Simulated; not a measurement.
# Se2Ti2O6, a composed functional +U: a self-consistent calculation at fixed positions

Program: an electronic-structure code (development build), plane waves with its own PAW datasets. The cell is a known structure type with other elements put in, at an estimated volume. It was generated, and needn't be a real material.

## Input

Lengths are in Å, energies in eV and positions fractional. Keys for the starting density, mixing and convergence are left out.

```yaml
crystal:
  lattice:
    - [3.86327418, 0.0, 0.0]
    - [0.0, 6.37553422, 0.0]
    - [-0.67750355, 0.0, 6.02769705]
  atoms:
    - { symbol: Se, position: [0.56076, 0.25, 0.32661] }
    - { symbol: Se, position: [0.43924, 0.75, 0.67339] }
    - { symbol: Ti, position: [0.0, 0.0, 0.0] }
    - { symbol: Ti, position: [0.0, 0.5, 0.0] }
    - { symbol: O, position: [0.2979, 0.0407, 0.2873] }
    - { symbol: O, position: [0.7021, 0.5407, 0.7127] }
    - { symbol: O, position: [0.7021, 0.9593, 0.7127] }
    - { symbol: O, position: [0.2979, 0.4593, 0.2873] }
    - { symbol: O, position: [0.7088, 0.25, 0.0602] }
    - { symbol: O, position: [0.2912, 0.75, 0.9398] }
kpoints:
  mp_grid: { grid: [5, 3, 3], shift: [0.5, 0.5, 0.0] }
magnetization:
  spin_polarized: false
scf:
  occupations: { method: fermi_dirac }
  lower_state_search: "off"
hamiltonian:
  pseudopotentials: { kind: paw }
  xc: { exchange: r2scan, correlation: pbesol }
  hubbard:
    projectors: all-electron-ortho-atomic
    sites:
      - { species: Ti, l: d, u_eff: 1.85 }
      - { species: O, l: p, u_eff: 2.22 }
basis:
  ecutwfc: 500
```

## Result

- Free energy: -19392.2894 eV per cell, -1939.2289 eV per atom (its zero depends on the PAW datasets)
- Energy extrapolated to zero smearing: -19392.2602 eV per cell
- Valence electrons: 92
- k-points at the start of the run: 16
- Spin: not polarised

Electrons near each atom are the smooth valence density's integral over a sphere (radii in Å: Se 1.40, Ti 1.40, O 0.95). The spheres may overlap, only waves up to 11 Å⁻¹ are summed, and the values aren't ionic charges.

| Atom | Electrons |
|---|---|
| Se 1 | 16.69 |
| Se 2 | 16.69 |
| Ti 3 | 11.25 |
| Ti 4 | 11.25 |
| O 5 | 5.89 |
| O 6 | 5.89 |
| O 7 | 5.89 |
| O 8 | 5.89 |
| O 9 | 5.91 |
| O 10 | 5.91 |

Eigenvalues of the Hubbard occupation matrices (for one spin):

- Ti 3 3d: 0.04 0.07 0.10 0.21 0.78
- Ti 4 3d: 0.04 0.07 0.10 0.21 0.78
- O 5 2p: 0.72 0.90 0.91
- O 6 2p: 0.72 0.90 0.91
- O 7 2p: 0.72 0.90 0.91
- O 8 2p: 0.72 0.90 0.91
- O 9 2p: 0.73 0.88 0.91
- O 10 2p: 0.73 0.88 0.91

Long-wave Fourier components of the smooth valence density, as its integral over the cell times exp(-iG·r), in electrons:

| h k l | d, Å | Re | Im |
|---|---|---|---|
| 0 0 1 | 6.028 | 12.6 | 0.00 |
| 0 1 1 | 4.380 | -31.4 | 0.00 |
| 0 1 -1 | 4.380 | 31.4 | 0.00 |
| 1 0 0 | 3.839 | -13.9 | 0.00 |
| 1 0 -1 | 3.416 | 31.5 | 0.00 |
| 1 1 0 | 3.289 | 12.9 | 0.00 |
| 1 -1 0 | 3.289 | -12.9 | 0.00 |
| 0 2 0 | 3.188 | -0.04 | 0.00 |
| 1 0 1 | 3.086 | 16.7 | 0.00 |
| 0 0 2 | 3.014 | -6.89 | 0.00 |
| 1 1 -1 | 3.011 | -14.4 | 0.00 |
| 1 -1 -1 | 3.011 | 14.4 | 0.00 |
| 0 2 1 | 2.818 | 11.6 | 0.00 |
| 0 2 -1 | 2.818 | 11.6 | 0.00 |

This state isn't known to be the ground state.
